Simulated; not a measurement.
# Bi2C2Te2S3, a composed functional: a self-consistent calculation at fixed positions

Program: an electronic-structure code (development build), plane waves with its own PAW datasets. The cell is a known structure type with other elements put in, at an estimated volume. It was generated, and needn't be a real material.

## Input

Lengths are in Å, energies in eV and positions fractional. Keys for the starting density, mixing and convergence are left out.

```yaml
crystal:
  lattice:
    - [2.016744, 3.493101, 0.0]
    - [-2.016744, 3.493101, 0.0]
    - [0.0, 0.0, 16.05019]
  atoms:
    - { symbol: Bi, position: [0.0, 0.0, 0.19477] }
    - { symbol: Bi, position: [0.0, 0.0, 0.80523] }
    - { symbol: C, position: [0.33333, 0.33334, 0.60123] }
    - { symbol: C, position: [0.66667, 0.66666, 0.39877] }
    - { symbol: Te, position: [0.33333, 0.33334, 0.9106] }
    - { symbol: Te, position: [0.66667, 0.66666, 0.0894] }
    - { symbol: S, position: [0.33333, 0.33334, 0.29817] }
    - { symbol: S, position: [0.66667, 0.66666, 0.70183] }
    - { symbol: S, position: [0.0, 0.0, 0.5] }
kpoints:
  mp_grid: { grid: [5, 5, 2], shift: [0.0, 0.0, 0.0] }
magnetization:
  spin_polarized: false
scf:
  occupations: { method: gaussian, width: 0.0312 }
  lower_state_search: "off"
hamiltonian:
  pseudopotentials: { kind: paw }
  xc: { exchange: r2scan, correlation: pbe }
basis:
  ecutwfc: 500
```

## Result

- Free energy: -42014.3911 eV per cell, -4668.2657 eV per atom (its zero depends on the PAW datasets)
- Energy extrapolated to zero smearing: -42014.3906 eV per cell
- Valence electrons: 88
- k-points at the start of the run: 10
- Spin: not polarised

Electrons near each atom are the smooth valence density's integral over a sphere (radii in Å: Bi 1.40, C 1.06, Te 1.40, S 1.32). The spheres may overlap, only waves up to 11 Å⁻¹ are summed, and the values aren't ionic charges.

| Atom | Electrons |
|---|---|
| Bi 1 | 12.75 |
| Bi 2 | 12.75 |
| C 3 | 2.77 |
| C 4 | 2.77 |
| Te 5 | 14.20 |
| Te 6 | 14.20 |
| S 7 | 5.12 |
| S 8 | 5.12 |
| S 9 | 4.80 |

Long-wave Fourier components of the smooth valence density, as its integral over the cell times exp(-iG·r), in electrons:

| h k l | d, Å | Re | Im |
|---|---|---|---|
| 0 0 1 | 16.050 | 20.7 | 0.00 |
| 0 0 2 | 8.025 | -9.21 | 0.00 |
| 0 0 3 | 5.350 | -18.5 | 0.00 |
| 0 0 4 | 4.013 | -8.95 | 0.00 |
| 0 1 0 | 3.493 | 5.02 | 0.00 |
| 1 0 0 | 3.493 | 5.02 | 0.00 |
| 1 1 0 | 3.493 | 5.02 | 0.00 |
| 0 1 1 | 3.413 | 3.79 | 0.00 |
| 0 1 -1 | 3.413 | -9.83 | 0.00 |
| 1 0 1 | 3.413 | 3.79 | 0.00 |
| 1 0 -1 | 3.413 | -9.83 | 0.00 |
| 1 1 1 | 3.413 | -9.83 | 0.00 |
| 1 1 -1 | 3.413 | 3.79 | 0.00 |
| 0 0 5 | 3.210 | -6.44 | 0.00 |

This state isn't known to be the ground state.
